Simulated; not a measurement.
# U2P2, r2SCAN +U: a self-consistent calculation at fixed positions

Program: an electronic-structure code (development build), plane waves with its own PAW datasets. The cell is a known structure type with other elements put in, at an estimated volume. It was generated, and needn't be a real material.

## Input

Lengths are in Å, energies in eV and positions fractional. Keys for the starting density, mixing and convergence are left out.

```yaml
crystal:
  lattice:
    - [5.9117396, 2.9558698, 2.9558698]
    - [2.9558698, 5.9117396, 2.9558698]
    - [2.9558698, 2.9558698, 5.9117396]
  atoms:
    - { symbol: U, position: [0.0, 0.0, 0.0], spin: 2.1 }
    - { symbol: U, position: [0.5, 0.5, 0.5], spin: 2.1 }
    - { symbol: P, position: [0.25, 0.25, 0.25] }
    - { symbol: P, position: [0.75, 0.75, 0.75] }
  symmetry: { detect: false, time_reversal: true }
kpoints:
  mp_grid: { grid: [5, 5, 5], shift: [0.0, 0.0, 0.0] }
magnetization:
  spin_polarized: true
scf:
  occupations: { method: fermi_dirac, width: 0.011 }
hamiltonian:
  pseudopotentials: { kind: paw }
  xc: r2scan
  hubbard:
    projectors: all-electron-ortho-atomic
    sites: [{ species: U, l: f, u_eff: 4.04 }]
basis:
  ecutwfc: 500
```

## Result

- Free energy: -29719.9579 eV per cell, -7429.9895 eV per atom (its zero depends on the PAW datasets)
- Energy extrapolated to zero smearing: -29719.9577 eV per cell
- Valence electrons: 38
- k-points at the start of the run: 63
- Spin: collinear
- Total spin moment of the cell: about 5.8 μB

Electrons near each atom are the smooth valence density's integral over a sphere (radii in Å: U 1.40, P 1.39). The spheres may overlap, only waves up to 11 Å⁻¹ are summed, and the values aren't ionic charges. The spin moments are the program's own, from other spheres that don't overlap.

| Atom | Electrons | Spin moment, μB |
|---|---|---|
| U 1 | 10.87 | 2.69 |
| U 2 | 10.87 | 2.69 |
| P 3 | 4.66 | -0.13 |
| P 4 | 4.66 | -0.13 |

Long-wave Fourier components of the smooth valence density, as the integral over the cell of the density times exp(-iG·r), in electrons:

| h k l | d, Å | Re | Im |
|---|---|---|---|
| 2 2 2 | 3.413 | 8.60 | 0.00 |
| 0 1 1 | 3.413 | 8.61 | 0.00 |
| 1 0 1 | 3.413 | 8.64 | 0.00 |
| 1 1 0 | 3.413 | 8.63 | 0.00 |
| 1 1 2 | 2.956 | 14.5 | 0.00 |
| 1 2 1 | 2.956 | 14.5 | 0.00 |
| 2 1 1 | 2.956 | 14.5 | 0.00 |
| 2 3 3 | 2.090 | 5.83 | 0.00 |
| 3 2 3 | 2.090 | 5.86 | 0.00 |
| 3 3 2 | 2.090 | 5.84 | 0.00 |
| 0 1 -1 | 2.090 | 5.86 | 0.00 |
| 1 0 -1 | 2.090 | 5.87 | 0.00 |
| 1 -1 0 | 2.090 | 5.83 | 0.00 |
| 2 3 1 | 1.782 | 2.87 | 0.00 |

This state isn't known to be the ground state. An open f shell has many self-consistent states, and a run often ends in a higher one.
